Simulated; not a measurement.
# Zn5Li, PBE: a self-consistent calculation at fixed positions

Program: an electronic-structure code (development build), plane waves with its own PAW datasets. The cell is a known structure type with other elements put in, at an estimated volume. It was generated, and needn't be a real material.

## Input

Lengths are in Å, energies in eV and positions fractional. Keys for the starting density, mixing and convergence are left out.

```yaml
crystal:
  lattice:
    - [2.561943, 4.437416, 0.0]
    - [-2.561943, 4.437416, 0.0]
    - [0.0, 0.0, 4.067444]
  atoms:
    - { symbol: Zn, position: [0.3333, 0.3334, 0.0] }
    - { symbol: Zn, position: [0.6666, 0.6667, 0.0] }
    - { symbol: Li, position: [0.0, 0.0, 0.0] }
    - { symbol: Zn, position: [0.5, 0.5, 0.5] }
    - { symbol: Zn, position: [0.5, 0.0, 0.5] }
    - { symbol: Zn, position: [0.0, 0.5, 0.5] }
kpoints:
  mp_grid: { grid: [4, 4, 5], shift: [0.0, 0.0, 0.0] }
magnetization:
  spin_polarized: false
scf:
  occupations: { method: fermi_dirac }
  lower_state_search: "off"
hamiltonian:
  pseudopotentials: { kind: paw }
  xc: pbe
basis:
  ecutwfc: 420
```

## Result

- Free energy: -16800.2392 eV per cell, -2800.0399 eV per atom (its zero depends on the PAW datasets)
- Energy extrapolated to zero smearing: -16800.2198 eV per cell
- Valence electrons: 63
- k-points at the start of the run: 21
- Spin: not polarised

Electrons near each atom are the smooth valence density's integral over a sphere (radii in Å: Zn 1.40, Li 1.40). The spheres may overlap, only waves up to 11 Å⁻¹ are summed, and the values aren't ionic charges.

| Atom | Electrons |
|---|---|
| Zn 1 | 11.47 |
| Zn 2 | 11.47 |
| Li 3 | 2.56 |
| Zn 4 | 11.56 |
| Zn 5 | 11.56 |
| Zn 6 | 11.56 |

Long-wave Fourier components of the smooth valence density, as its integral over the cell times exp(-iG·r), in electrons:

| h k l | d, Å | Re | Im |
|---|---|---|---|
| 1 1 0 | 4.437 | -17.7 | 0.00 |
| 0 1 0 | 4.437 | -17.7 | 0.00 |
| 1 0 0 | 4.437 | -17.7 | 0.00 |
| 0 0 1 | 4.067 | -7.53 | 0.00 |
| 1 1 1 | 2.998 | 1.82 | 0.00 |
| 1 1 -1 | 2.998 | 1.82 | 0.00 |
| 0 1 1 | 2.998 | 1.82 | 0.00 |
| 0 1 -1 | 2.998 | 1.82 | 0.00 |
| 1 0 1 | 2.998 | 1.82 | 0.00 |
| 1 0 -1 | 2.998 | 1.82 | 0.00 |
| 1 2 0 | 2.562 | 9.34 | 0.00 |
| 2 1 0 | 2.562 | 9.34 | 0.00 |
| 1 -1 0 | 2.562 | 9.34 | 0.01 |
| 2 2 0 | 2.219 | 15.3 | 0.00 |

This state isn't known to be the ground state.
